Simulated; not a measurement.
# Te2Na3Ca, LDA with spin-orbit coupling: a self-consistent calculation at fixed positions

Program: an electronic-structure code (development build), plane waves with its own PAW datasets. The cell is a crystal's, with a point defect. It was generated, and needn't be a real material.

## Input

Lengths are in Å, energies in eV and positions fractional. Keys for the starting density, mixing and convergence are left out.

```yaml
crystal:
  lattice:
    - [-3.628939, 7.580756, 3.866776]
    - [3.665642, 0.088443, 3.726592]
    - [3.708275, 3.807141, 0.04581]
  atoms:
    - { symbol: Te, position: [0.003702, 0.007756, 0.995972] }
    - { symbol: Te, position: [0.502814, 0.52334, 0.001421] }
    - { symbol: Na, position: [0.113444, 0.342044, 0.273146] }
    - { symbol: Na, position: [0.609278, 0.879201, 0.258656] }
    - { symbol: Ca, position: [0.371446, 0.172583, 0.721053] }
    - { symbol: Na, position: [0.870464, 0.633513, 0.742157] }
kpoints:
  mp_grid: { grid: [2, 4, 4], shift: [0.5, 0.5, 0.0] }
magnetization:
  noncollinear: true
  spin_orbit: true
scf:
  occupations: { method: fermi_dirac, width: 0.0117 }
hamiltonian:
  pseudopotentials: { kind: paw_fr }
  xc: lda
basis:
  ecutwfc: 420
```

## Result

- Free energy: -19837.0423 eV per cell, -3306.1737 eV per atom (its zero depends on the PAW datasets)
- Energy extrapolated to zero smearing: -19837.0416 eV per cell
- Valence electrons: 69
- k-points at the start of the run: 16
- Spin: spinor wavefunctions, with every site's spin moment under 0.01 μB

Electrons near each atom are the smooth valence density's integral over a sphere (radii in Å: Te 1.40, Na 1.40, Ca 1.40). The spheres may overlap, only waves up to 11 Å⁻¹ are summed, and the values aren't ionic charges.

| Atom | Electrons |
|---|---|
| Te 1 | 14.17 |
| Te 2 | 14.18 |
| Na 3 | 8.24 |
| Na 4 | 8.25 |
| Ca 5 | 8.38 |
| Na 6 | 8.22 |

Long-wave Fourier components of the smooth valence density, as its integral over the cell times exp(-iG·r), in electrons:

| h k l | d, Å | Re | Im |
|---|---|---|---|
| 1 0 0 | 8.673 | -0.52 | -0.63 |
| 1 0 1 | 4.523 | -0.24 | 1.97 |
| 0 1 1 | 4.476 | -0.27 | 0.02 |
| 0 1 0 | 4.453 | -0.19 | -0.66 |
| 1 1 1 | 4.365 | 22.6 | -2.35 |
| 2 0 0 | 4.337 | 26.2 | -1.19 |
| 0 0 1 | 4.296 | 21.1 | -0.25 |
| 1 -1 0 | 4.231 | 26.8 | 2.54 |
| 2 0 1 | 3.775 | -5.30 | -4.04 |
| 1 1 0 | 3.737 | -5.22 | -3.21 |
| 1 -1 -1 | 3.677 | -5.64 | -0.96 |
| 2 1 1 | 3.500 | 0.82 | 1.67 |
| 1 0 -1 | 3.409 | 0.86 | -0.23 |
| 2 -1 0 | 3.373 | 1.47 | -4.13 |

This state isn't known to be the ground state.
